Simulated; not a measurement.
# Bi2Fe2O6, PBE +U: a self-consistent calculation at fixed positions

Program: an electronic-structure code (development build), plane waves with its own PAW datasets. The cell matches entry 7233675 of the Crystallography Open Database, at 0.994 times its volume per atom.

## Input

Lengths are in Å, energies in eV and positions fractional. Keys for the starting density, mixing and convergence are left out.

```yaml
crystal:
  lattice:
    - [2.78525859, 1.60807673, 4.61642706]
    - [-2.78525859, 1.60807673, 4.61642706]
    - [0.0, -3.21614348, 4.61642706]
  atoms:
    - { symbol: Bi, position: [0.0, 0.0, 0.0] }
    - { symbol: Bi, position: [0.5, 0.5, 0.5] }
    - { symbol: Fe, position: [0.22109, 0.22109, 0.22109] }
    - { symbol: Fe, position: [0.72109, 0.72109, 0.72109] }
    - { symbol: O, position: [0.3983, 0.52383, 0.93489] }
    - { symbol: O, position: [0.93489, 0.3983, 0.52383] }
    - { symbol: O, position: [0.52383, 0.93489, 0.3983] }
    - { symbol: O, position: [0.43489, 0.02383, 0.8983] }
    - { symbol: O, position: [0.02383, 0.8983, 0.43489] }
    - { symbol: O, position: [0.8983, 0.43489, 0.02383] }
kpoints:
  mp_grid: { grid: [4, 4, 4], shift: [0.0, 0.0, 0.0] }
magnetization:
  spin_polarized: true
scf:
  occupations: { method: fermi_dirac, width: 0.1185 }
hamiltonian:
  pseudopotentials: { kind: paw }
  xc: pbe
  hubbard:
    projectors: all-electron-ortho-atomic
    sites: [{ species: Fe, l: d, u_eff: 2.04 }]
basis:
  ecutwfc: 420
```

## Result

- Free energy: -37154.1005 eV per cell, -3715.4100 eV per atom (its zero depends on the PAW datasets)
- Energy extrapolated to zero smearing: -37154.0998 eV per cell
- Valence electrons: 98
- k-points at the start of the run: 36 (the crystal's symmetry wasn't imposed)
- Spin: collinear
- Total spin moment of the cell: about 0.0 μB

Electrons near each atom are the smooth valence density's integral over a sphere (radii in Å: Bi 1.40, Fe 1.40, O 0.95). The spheres may overlap, only waves up to 11 Å⁻¹ are summed, and the values aren't ionic charges. The spin moments are the program's own, from other spheres that don't overlap.

| Atom | Electrons | Spin moment, μB |
|---|---|---|
| Bi 1 | 12.66 | 0.00 |
| Bi 2 | 12.66 | 0.00 |
| Fe 3 | 15.91 | 3.66 |
| Fe 4 | 15.91 | -3.66 |
| O 5 | 5.69 | 0.06 |
| O 6 | 5.69 | 0.06 |
| O 7 | 5.69 | 0.06 |
| O 8 | 5.69 | -0.06 |
| O 9 | 5.69 | -0.06 |
| O 10 | 5.69 | -0.06 |

Long-wave Fourier components of the smooth valence density, as its integral over the cell times exp(-iG·r), in electrons:

| h k l | d, Å | Re | Im |
|---|---|---|---|
| 1 1 0 | 3.958 | -9.94 | -15.7 |
| 1 0 1 | 3.958 | -9.94 | -15.7 |
| 0 1 1 | 3.958 | -9.94 | -15.7 |
| 1 1 2 | 2.813 | 26.4 | 8.32 |
| 2 1 1 | 2.813 | 26.4 | 8.32 |
| 1 2 1 | 2.813 | 26.4 | 8.32 |
| 0 1 -1 | 2.785 | 26.3 | 0.00 |
| 1 0 -1 | 2.785 | 26.3 | 0.00 |
| 1 -1 0 | 2.785 | 26.3 | 0.00 |
| 2 1 0 | 2.385 | 8.63 | -6.80 |
| 1 2 0 | 2.385 | -8.63 | 6.80 |
| 0 1 2 | 2.385 | -8.63 | 6.80 |
| 1 0 2 | 2.385 | 8.63 | -6.80 |
| 2 0 1 | 2.385 | -8.63 | 6.80 |

This state isn't known to be the ground state.
